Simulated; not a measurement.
# Zn10Eu2, PBE: a self-consistent calculation at fixed positions

Program: an electronic-structure code (development build), plane waves with its own PAW datasets. The cell matches entry 1524047 of the Crystallography Open Database, at 0.995 times its volume per atom.

## Input

Lengths are in Å, energies in eV and positions fractional. Keys for the starting density, mixing and convergence are left out.

```yaml
crystal:
  lattice:
    - [2.71413765, 4.70102419, 0.0]
    - [-2.71413765, 4.70102419, 4.30907416]
    - [5.4282753, 0.0, 4.30907416]
  atoms:
    - { symbol: Zn, position: [0.0, 0.6667, 0.3333] }
    - { symbol: Zn, position: [0.5, 0.1667, 0.8333] }
    - { symbol: Zn, position: [0.49995, 0.83335, 0.16665] }
    - { symbol: Zn, position: [0.99995, 0.33335, 0.66665] }
    - { symbol: Eu, position: [0.0, 0.0, 0.0] }
    - { symbol: Eu, position: [0.5, 0.5, 0.5] }
    - { symbol: Zn, position: [0.0, 0.0, 0.5] }
    - { symbol: Zn, position: [0.5, 0.5, 0.0] }
    - { symbol: Zn, position: [0.25, 0.25, 0.25] }
    - { symbol: Zn, position: [0.75, 0.75, 0.75] }
    - { symbol: Zn, position: [0.0, 0.5, 0.0] }
    - { symbol: Zn, position: [0.5, 0.0, 0.5] }
kpoints:
  mp_grid: { grid: [4, 3, 3], shift: [0.0, 0.0, 0.0] }
magnetization:
  spin_polarized: true
scf:
  occupations: { method: fermi_dirac }
hamiltonian:
  pseudopotentials: { kind: paw }
  xc: pbe
basis:
  ecutwfc: 420
```

## Result

- Free energy: -50726.5876 eV per cell, -4227.2156 eV per atom (its zero depends on the PAW datasets)
- Energy extrapolated to zero smearing: -50726.4477 eV per cell
- Valence electrons: 154
- k-points at the start of the run: 19 (the crystal's symmetry wasn't imposed)
- Spin: collinear
- Total spin moment of the cell: about 0.0 μB

Electrons near each atom are the smooth valence density's integral over a sphere (radii in Å: Zn 1.40, Eu 1.40). The spheres may overlap, only waves up to 11 Å⁻¹ are summed, and the values aren't ionic charges. The spin moments are the program's own, from other spheres that don't overlap.

| Atom | Electrons | Spin moment, μB |
|---|---|---|
| Zn 1 | 11.38 | 0.00 |
| Zn 2 | 11.38 | 0.00 |
| Zn 3 | 11.38 | 0.00 |
| Zn 4 | 11.38 | 0.00 |
| Eu 5 | 14.78 | -6.71 |
| Eu 6 | 14.78 | 6.71 |
| Zn 7 | 11.34 | 0.00 |
| Zn 8 | 11.34 | 0.00 |
| Zn 9 | 11.34 | 0.00 |
| Zn 10 | 11.34 | 0.00 |
| Zn 11 | 11.34 | 0.00 |
| Zn 12 | 11.34 | 0.00 |

Long-wave Fourier components of the smooth valence density, as its integral over the cell times exp(-iG·r), in electrons:

| h k l | d, Å | Re | Im |
|---|---|---|---|
| 0 1 -1 | 4.701 | -14.7 | 0.01 |
| 1 0 1 | 4.701 | -14.7 | -0.01 |
| 1 1 0 | 4.701 | -14.7 | 0.00 |
| 0 1 1 | 4.309 | 5.03 | 0.00 |
| 0 0 2 | 3.176 | 20.3 | -0.01 |
| 0 2 0 | 3.176 | 20.3 | 0.01 |
| 1 1 2 | 3.176 | 20.3 | -0.01 |
| 1 -1 0 | 3.176 | 20.3 | -0.01 |
| 1 0 -1 | 3.176 | 20.3 | 0.00 |
| 1 2 1 | 3.176 | 20.3 | 0.00 |
| 1 -1 2 | 2.714 | 33.4 | 0.02 |
| 1 2 -1 | 2.714 | 33.4 | -0.01 |
| 2 1 1 | 2.714 | 33.4 | 0.01 |
| 0 2 -2 | 2.350 | 43.8 | 0.01 |

This state isn't known to be the ground state.
